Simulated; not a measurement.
# Rh4Tm4Ge4, a composed functional +U: a self-consistent calculation at fixed positions

Program: an electronic-structure code (development build), plane waves with its own PAW datasets. The cell is a known structure type with other elements put in, at an estimated volume. It was generated, and needn't be a real material.

## Input

Lengths are in Å, energies in eV and positions fractional. Keys for the starting density, mixing and convergence are left out.

```yaml
crystal:
  lattice:
    - [7.13275, 0.0, 0.0]
    - [0.0, 4.288867, 0.0]
    - [0.0, 0.0, 6.837032]
  atoms:
    - { symbol: Rh, position: [0.63935, 0.25, 0.42977] }
    - { symbol: Rh, position: [0.86065, 0.75, 0.92977] }
    - { symbol: Rh, position: [0.13935, 0.25, 0.07023] }
    - { symbol: Rh, position: [0.36065, 0.75, 0.57023] }
    - { symbol: Tm, position: [0.98464, 0.25, 0.6748] }
    - { symbol: Tm, position: [0.51536, 0.75, 0.1748] }
    - { symbol: Tm, position: [0.48464, 0.25, 0.8252] }
    - { symbol: Tm, position: [0.01536, 0.75, 0.3252] }
    - { symbol: Ge, position: [0.30369, 0.25, 0.39051] }
    - { symbol: Ge, position: [0.19631, 0.75, 0.89051] }
    - { symbol: Ge, position: [0.80369, 0.25, 0.10949] }
    - { symbol: Ge, position: [0.69631, 0.75, 0.60949] }
kpoints:
  mp_grid: { grid: [3, 4, 3], shift: [0.0, 0.0, 0.0] }
magnetization:
  spin_polarized: false
scf:
  occupations: { method: fermi_dirac }
hamiltonian:
  pseudopotentials: { kind: paw }
  xc: { exchange: r2scan, correlation: pbesol }
  hubbard:
    projectors: all-electron-ortho-atomic
    sites:
      - { species: Rh, l: d, u_eff: 1.43 }
      - { species: Tm, l: f, u_eff: 4.1 }
basis:
  ecutwfc: 500
```

## Result

- Free energy: -94660.8156 eV per cell, -7888.4013 eV per atom (its zero depends on the PAW datasets)
- Energy extrapolated to zero smearing: -94660.5708 eV per cell
- Valence electrons: 216
- k-points at the start of the run: 19 (the crystal's symmetry wasn't imposed)
- Spin: not polarised

Electrons near each atom are the smooth valence density's integral over a sphere (radii in Å: Rh 1.40, Tm 1.40, Ge 1.40). The spheres may overlap, only waves up to 11 Å⁻¹ are summed, and the values aren't ionic charges.

| Atom | Electrons |
|---|---|
| Rh 1 | 16.63 |
| Rh 2 | 16.63 |
| Rh 3 | 16.63 |
| Rh 4 | 16.63 |
| Tm 5 | 20.95 |
| Tm 6 | 20.95 |
| Tm 7 | 20.95 |
| Tm 8 | 20.95 |
| Ge 9 | 13.38 |
| Ge 10 | 13.38 |
| Ge 11 | 13.38 |
| Ge 12 | 13.38 |

Eigenvalues of the Hubbard occupation matrices (for one spin):

- Rh 1 4d: 0.81 0.83 0.85 0.86 0.87
- Rh 2 4d: 0.81 0.83 0.85 0.86 0.87
- Rh 3 4d: 0.81 0.83 0.85 0.86 0.87
- Rh 4 4d: 0.81 0.83 0.85 0.86 0.87
- Tm 5 4f: 0.25 1.00 1.00 1.00 1.00 1.00 1.00
- Tm 6 4f: 0.25 1.00 1.00 1.00 1.00 1.00 1.00
- Tm 7 4f: 0.25 1.00 1.00 1.00 1.00 1.00 1.00
- Tm 8 4f: 0.25 1.00 1.00 1.00 1.00 1.00 1.00

Long-wave Fourier components of the smooth valence density, as its integral over the cell times exp(-iG·r), in electrons:

| h k l | d, Å | Re | Im |
|---|---|---|---|
| 1 0 1 | 4.936 | 10.1 | 0.00 |
| 1 0 -1 | 4.936 | 10.1 | 0.00 |
| 0 1 1 | 3.633 | 13.4 | 0.00 |
| 0 1 -1 | 3.633 | -13.4 | 0.00 |
| 2 0 0 | 3.566 | 25.4 | 0.00 |
| 0 0 2 | 3.418 | -1.35 | 0.00 |
| 1 1 1 | 3.237 | -5.26 | 0.00 |
| 1 1 -1 | 3.237 | -5.26 | 0.00 |
| 1 -1 1 | 3.237 | 5.26 | 0.00 |
| 1 -1 -1 | 3.237 | 5.26 | 0.00 |
| 2 0 1 | 3.162 | -14.2 | 0.00 |
| 2 0 -1 | 3.162 | 14.2 | 0.00 |
| 1 0 2 | 3.083 | 15.4 | 0.00 |
| 1 0 -2 | 3.083 | -15.4 | 0.00 |

This state isn't known to be the ground state.
